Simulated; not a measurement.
# FeCe, r2SCAN +U with spin-orbit coupling: a self-consistent calculation at fixed positions

Program: an electronic-structure code (development build), plane waves with its own PAW datasets. The cell is a known structure type with other elements put in, then strained and with its atoms displaced. It was generated, and needn't be a real material.

## Input

Lengths are in Å, energies in eV and positions fractional. Keys for the starting density, mixing and convergence are left out.

```yaml
crystal:
  lattice:
    - [3.588641, -0.007728, -0.029392]
    - [-0.007728, 3.677196, -0.033688]
    - [-0.029392, -0.033688, 3.536671]
  atoms:
    - { symbol: Fe, position: [0.017241, 0.005015, 0.910429] }
    - { symbol: Ce, position: [0.490898, 0.59686, 0.509907] }
kpoints:
  mp_grid: { grid: [5, 5, 5], shift: [0.0, 0.0, 0.5] }
magnetization:
  noncollinear: true
  spin_orbit: true
scf:
  occupations: { method: fermi_dirac, width: 0.0402 }
hamiltonian:
  pseudopotentials: { kind: paw_fr }
  xc: r2scan
  hubbard:
    projectors: all-electron-ortho-atomic
    sites: [{ species: Fe, l: d, u_eff: 7.72 }]
basis:
  ecutwfc: 500
```

## Result

- Free energy: -11053.2079 eV per cell, -5526.6040 eV per atom (its zero depends on the PAW datasets)
- Energy extrapolated to zero smearing: -11053.2047 eV per cell
- Valence electrons: 28
- k-points at the start of the run: 63
- Spin: spinor wavefunctions, with every site's spin moment under 0.01 μB

Electrons near each atom are the smooth valence density's integral over a sphere (radii in Å: Fe 1.40, Ce 1.40). The spheres may overlap, only waves up to 11 Å⁻¹ are summed, and the values aren't ionic charges.

| Atom | Electrons |
|---|---|
| Fe 1 | 15.30 |
| Ce 2 | 9.42 |

Eigenvalues of the Hubbard occupation matrices (spin and orbital together):

- Fe 1 3d: 0.14 0.14 0.18 0.18 0.97 0.97 0.97 0.97 0.97 0.97

Long-wave Fourier components of the smooth valence density, as its integral over the cell times exp(-iG·r), in electrons:

| h k l | d, Å | Re | Im |
|---|---|---|---|
| 0 1 0 | 3.677 | 7.63 | 3.15 |
| 1 0 0 | 3.588 | 6.51 | -1.71 |
| 0 0 1 | 3.536 | 4.69 | 7.04 |
| 1 -1 0 | 2.574 | 12.8 | 1.22 |
| 0 1 -1 | 2.573 | 11.4 | -7.47 |
| 1 1 0 | 2.562 | 12.9 | -3.12 |
| 1 0 -1 | 2.540 | 11.1 | -5.96 |
| 0 1 1 | 2.525 | 11.2 | 3.22 |
| 1 0 1 | 2.498 | 12.1 | 4.41 |
| 1 1 -1 | 2.100 | 4.98 | -4.75 |
| 1 -1 1 | 2.082 | 6.15 | 3.00 |
| 1 -1 -1 | 2.080 | 5.51 | -6.37 |
| 1 1 1 | 2.051 | 6.35 | 4.50 |
| 0 2 0 | 1.838 | 7.90 | -1.38 |

A later search on this cell and these settings reached a state 1500 meV per atom lower, so the state above isn't the ground state. An open f shell has many self-consistent states, and a run often ends in a higher one.
